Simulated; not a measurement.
# IrCo3N, r2SCAN: a self-consistent calculation at fixed positions

Program: an electronic-structure code (development build), plane waves with its own PAW datasets. The cell is a known structure type with other elements put in, then strained and with its atoms displaced. It was generated, and needn't be a real material.

## Input

Lengths are in Å, energies in eV and positions fractional. Keys for the starting density, mixing and convergence are left out.

```yaml
crystal:
  lattice:
    - [3.766571, -0.017672, -0.028785]
    - [-0.017672, 3.886747, 0.035886]
    - [-0.028785, 0.035886, 3.707512]
  atoms:
    - { symbol: Ir, position: [0.956021, 0.992477, 0.990185] }
    - { symbol: Co, position: [0.9821, 0.508506, 0.445947] }
    - { symbol: Co, position: [0.487795, 0.032306, 0.448958] }
    - { symbol: Co, position: [0.475659, 0.462447, 0.981482] }
    - { symbol: "N", position: [0.508507, 0.48179, 0.478796] }
kpoints:
  mp_grid: { grid: [5, 5, 5], shift: [0.5, 0.0, 0.5] }
magnetization:
  spin_polarized: false
scf:
  occupations: { method: fermi_dirac, width: 0.0464 }
  lower_state_search: "off"
hamiltonian:
  pseudopotentials: { kind: paw }
  xc: r2scan
basis:
  ecutwfc: 500
```

## Result

- Free energy: -27725.9105 eV per cell, -5545.1821 eV per atom (its zero depends on the PAW datasets)
- Energy extrapolated to zero smearing: -27725.8780 eV per cell
- Valence electrons: 73
- k-points at the start of the run: 63
- Spin: not polarised

Electrons near each atom are the smooth valence density's integral over a sphere (radii in Å: Ir 1.40, Co 1.39, N 1.02). The spheres may overlap, only waves up to 11 Å⁻¹ are summed, and the values aren't ionic charges.

| Atom | Electrons |
|---|---|
| Ir 1 | 16.02 |
| Co 2 | 17.46 |
| Co 3 | 17.45 |
| Co 4 | 17.52 |
| N 5 | 5.30 |

Long-wave Fourier components of the smooth valence density, as its integral over the cell times exp(-iG·r), in electrons:

| h k l | d, Å | Re | Im |
|---|---|---|---|
| 0 1 0 | 3.886 | -5.54 | -5.26 |
| 1 0 0 | 3.766 | -6.02 | 1.88 |
| 0 0 1 | 3.707 | -4.28 | -7.15 |
| 1 -1 0 | 2.717 | 0.35 | -4.80 |
| 0 1 1 | 2.708 | 0.19 | -0.45 |
| 1 1 0 | 2.692 | -1.26 | 8.34 |
| 1 0 -1 | 2.662 | -0.40 | 0.68 |
| 0 1 -1 | 2.657 | 0.68 | -0.18 |
| 1 0 1 | 2.622 | 0.00 | -0.67 |
| 1 -1 -1 | 2.217 | 35.2 | -2.39 |
| 1 1 1 | 2.181 | 32.3 | 12.9 |
| 1 1 -1 | 2.176 | 32.9 | -2.67 |
| 1 -1 1 | 2.166 | 31.4 | 13.1 |
| 0 2 0 | 1.943 | 33.4 | 0.45 |

This state isn't known to be the ground state.
